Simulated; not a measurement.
# HfSi2Se2, r2SCAN: a self-consistent calculation at fixed positions

Program: an electronic-structure code (development build), plane waves with its own PAW datasets. The cell is a crystal's, with a point defect. It was generated, and needn't be a real material.

## Input

Lengths are in Å, energies in eV and positions fractional. Keys for the starting density, mixing and convergence are left out.

```yaml
crystal:
  lattice:
    - [3.661674, 0.013895, -0.059851]
    - [0.013895, 3.601159, 0.028399]
    - [-0.137179, 0.065092, 8.132015]
  atoms:
    - { symbol: Hf, position: [0.506504, 0.019296, 0.737273] }
    - { symbol: Si, position: [0.982302, 0.997014, 0.001167] }
    - { symbol: Si, position: [0.480767, 0.495427, 0.022714] }
    - { symbol: Se, position: [0.99036, 0.511649, 0.635194] }
    - { symbol: Se, position: [0.494283, 0.014673, 0.376738] }
kpoints:
  mp_grid: { grid: [5, 5, 3], shift: [0.0, 0.0, 0.0] }
magnetization:
  spin_polarized: false
scf:
  occupations: { method: fermi_dirac }
  lower_state_search: "off"
hamiltonian:
  pseudopotentials: { kind: paw }
  xc: r2scan
basis:
  ecutwfc: 500
```

## Result

- Free energy: -27968.0201 eV per cell, -5593.6040 eV per atom (its zero depends on the PAW datasets)
- Energy extrapolated to zero smearing: -27967.9542 eV per cell
- Valence electrons: 66
- k-points at the start of the run: 38
- Spin: not polarised

Electrons near each atom are the smooth valence density's integral over a sphere (radii in Å: Hf 1.40, Si 1.40, Se 1.40). The spheres may overlap, only waves up to 11 Å⁻¹ are summed, and the values aren't ionic charges.

| Atom | Electrons |
|---|---|
| Hf 1 | 23.99 |
| Si 2 | 3.28 |
| Si 3 | 3.19 |
| Se 4 | 15.19 |
| Se 5 | 14.68 |

Long-wave Fourier components of the smooth valence density, as its integral over the cell times exp(-iG·r), in electrons:

| h k l | d, Å | Re | Im |
|---|---|---|---|
| 0 0 1 | 8.128 | -16.0 | 24.4 |
| 0 0 2 | 4.064 | -17.7 | -3.49 |
| 1 0 0 | 3.660 | -19.3 | 1.11 |
| 0 1 0 | 3.601 | 19.1 | -2.58 |
| 1 0 -1 | 3.380 | 3.72 | 1.30 |
| 0 1 1 | 3.312 | -1.15 | 2.15 |
| 1 0 1 | 3.296 | 0.47 | -1.73 |
| 0 1 -1 | 3.273 | -2.84 | -1.40 |
| 1 0 -2 | 2.766 | 13.5 | 16.8 |
| 0 1 2 | 2.717 | -12.9 | 19.6 |
| 0 0 3 | 2.709 | 20.6 | -17.6 |
| 1 0 2 | 2.676 | 15.2 | -18.0 |
| 0 1 -2 | 2.674 | -15.4 | -15.8 |
| 1 1 0 | 2.577 | -33.7 | 3.36 |

This state isn't known to be the ground state.
